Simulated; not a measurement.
# CrF6K2Na, PBE: a self-consistent calculation at fixed positions

Program: an electronic-structure code (development build), plane waves with its own PAW datasets. The cell is a slab in vacuum. It was generated, and needn't be a real material.

## Input

Lengths are in Å, energies in eV and positions fractional. Keys for the starting density, mixing and convergence are left out.

```yaml
crystal:
  lattice:
    - [5.901417, 0.0, 0.0]
    - [-3.088424, 9.926414, 0.0]
    - [0.0, 0.0, 12.803827]
  atoms:
    - { symbol: Cr, position: [0.976776, 0.046194, 0.028255] }
    - { symbol: F, position: [0.519584, 0.626545, 0.174526] }
    - { symbol: F, position: [0.011995, 0.129028, 0.170351] }
    - { symbol: F, position: [0.120292, 0.927677, 0.065162] }
    - { symbol: F, position: [0.647593, 0.413066, 0.079994] }
    - { symbol: F, position: [0.974638, 0.609004, 0.178633] }
    - { symbol: F, position: [0.679374, 0.93085, 0.069036] }
    - { symbol: K, position: [0.162239, 0.400854, 0.079151] }
    - { symbol: K, position: [0.529334, 0.13236, 0.185461] }
    - { symbol: Na, position: [0.309915, 0.763396, 0.1194] }
kpoints:
  mp_grid: { grid: [3, 2, 1], shift: [0.0, 0.5, 0.0] }
magnetization:
  spin_polarized: false
scf:
  occupations: { method: fermi_dirac }
  lower_state_search: "off"
hamiltonian:
  pseudopotentials: { kind: paw }
  xc: pbe
basis:
  ecutwfc: 420
```

## Result

- Free energy: -12788.9111 eV per cell, -1278.8911 eV per atom (its zero depends on the PAW datasets)
- Energy extrapolated to zero smearing: -12788.6240 eV per cell
- Valence electrons: 83
- k-points at the start of the run: 3
- Spin: not polarised

Electrons near each atom are the smooth valence density's integral over a sphere (radii in Å: Cr 1.40, F 0.96, K 1.40, Na 1.40). The spheres may overlap, only waves up to 11 Å⁻¹ are summed, and the values aren't ionic charges.

| Atom | Electrons |
|---|---|
| Cr 1 | 13.77 |
| F 2 | 6.54 |
| F 3 | 6.65 |
| F 4 | 6.71 |
| F 5 | 6.56 |
| F 6 | 6.52 |
| F 7 | 6.67 |
| K 8 | 7.78 |
| K 9 | 7.77 |
| Na 10 | 8.27 |

Long-wave Fourier components of the smooth valence density, as its integral over the cell times exp(-iG·r), in electrons:

| h k l | d, Å | Re | Im |
|---|---|---|---|
| 0 0 1 | 12.804 | 58.9 | -48.2 |
| 0 1 0 | 9.926 | 12.7 | 0.80 |
| 0 1 1 | 7.845 | 15.0 | -1.36 |
| 0 1 -1 | 7.845 | 10.4 | 1.49 |
| 0 0 2 | 6.402 | 11.7 | -56.8 |
| 1 -1 0 | 5.678 | 6.97 | 7.45 |
| 1 0 0 | 5.635 | 10.2 | -1.91 |
| 0 1 2 | 5.380 | 16.3 | -5.62 |
| 0 1 -2 | 5.380 | 8.91 | 1.04 |
| 1 -1 1 | 5.190 | 10.8 | 8.99 |
| 1 -1 -1 | 5.190 | 6.60 | 5.46 |
| 1 0 1 | 5.158 | 9.30 | -1.90 |
| 1 0 -1 | 5.158 | 12.7 | -1.39 |
| 0 2 0 | 4.963 | 15.8 | -8.97 |

This state isn't known to be the ground state.
